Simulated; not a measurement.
# Cu5Tb, HSE06: a self-consistent calculation at fixed positions

Program: an electronic-structure code (development build), plane waves with its own PAW datasets. The cell is a known structure type with other elements put in, at an estimated volume. It was generated, and needn't be a real material.

## Input

Lengths are in Å, energies in eV and positions fractional. Keys for the starting density, mixing and convergence are left out.

```yaml
crystal:
  lattice:
    - [2.5973649, 4.49876297, 0.0]
    - [-2.5973649, 4.49876297, 0.0]
    - [0.0, 0.0, 4.0384114]
  atoms:
    - { symbol: Cu, position: [0.3333, 0.3334, 0.0], spin: 0.7 }
    - { symbol: Cu, position: [0.6666, 0.6667, 0.0], spin: 0.7 }
    - { symbol: Tb, position: [0.0, 0.0, 0.0], spin: 4.2 }
    - { symbol: Cu, position: [0.5, 0.5, 0.5], spin: 0.7 }
    - { symbol: Cu, position: [0.5, 0.0, 0.5], spin: 0.7 }
    - { symbol: Cu, position: [0.0, 0.5, 0.5], spin: 0.7 }
  symmetry: { detect: false, time_reversal: true }
kpoints:
  mp_grid: { grid: [2, 2, 3], shift: [0, 0, 0] }
magnetization:
  spin_polarized: true
scf:
  occupations: { method: fermi_dirac }
hamiltonian:
  pseudopotentials: { kind: paw }
  xc: hse06
basis:
  ecutwfc: 420
```

## Result

- Free energy: -43066.4649 eV per cell, -7177.7441 eV per atom (its zero depends on the PAW datasets)
- Energy extrapolated to zero smearing: -43066.4089 eV per cell
- Valence electrons: 114
- k-points at the start of the run: 8
- Spin: collinear
- Total spin moment of the cell: about 7.8 μB

Electrons near each atom are the smooth valence density's integral over a sphere (radii in Å: Cu 1.40, Tb 1.40). The spheres may overlap, only waves up to 11 Å⁻¹ are summed, and the values aren't ionic charges. The spin moments are the program's own, from other spheres that don't overlap.

| Atom | Electrons | Spin moment, μB |
|---|---|---|
| Cu 1 | 18.68 | 0.07 |
| Cu 2 | 18.68 | 0.07 |
| Tb 3 | 16.64 | 6.29 |
| Cu 4 | 18.66 | 0.15 |
| Cu 5 | 18.65 | 0.15 |
| Cu 6 | 18.66 | 0.15 |

Long-wave Fourier components of the smooth valence density, as its integral over the cell times exp(-iG·r), in electrons:

| h k l | d, Å | Re | Im |
|---|---|---|---|
| 0 1 0 | 4.499 | -19.0 | 0.01 |
| 1 0 0 | 4.499 | -19.0 | -0.01 |
| 1 1 0 | 4.499 | -19.0 | 0.00 |
| 0 0 1 | 4.038 | -2.40 | 0.00 |
| 0 1 1 | 3.005 | 11.5 | 0.00 |
| 0 1 -1 | 3.005 | 11.5 | 0.00 |
| 1 0 1 | 3.005 | 11.5 | 0.00 |
| 1 0 -1 | 3.005 | 11.5 | 0.00 |
| 1 1 1 | 3.005 | 11.5 | 0.00 |
| 1 1 -1 | 3.005 | 11.5 | 0.00 |
| 1 -1 0 | 2.597 | 23.7 | 0.02 |
| 1 2 0 | 2.597 | 23.7 | -0.01 |
| 2 1 0 | 2.597 | 23.7 | 0.01 |
| 0 2 0 | 2.249 | 33.6 | 0.01 |

This state isn't known to be the ground state. A hybrid can settle in a wrong state on a partly filled d or f shell, so these values are doubtful.
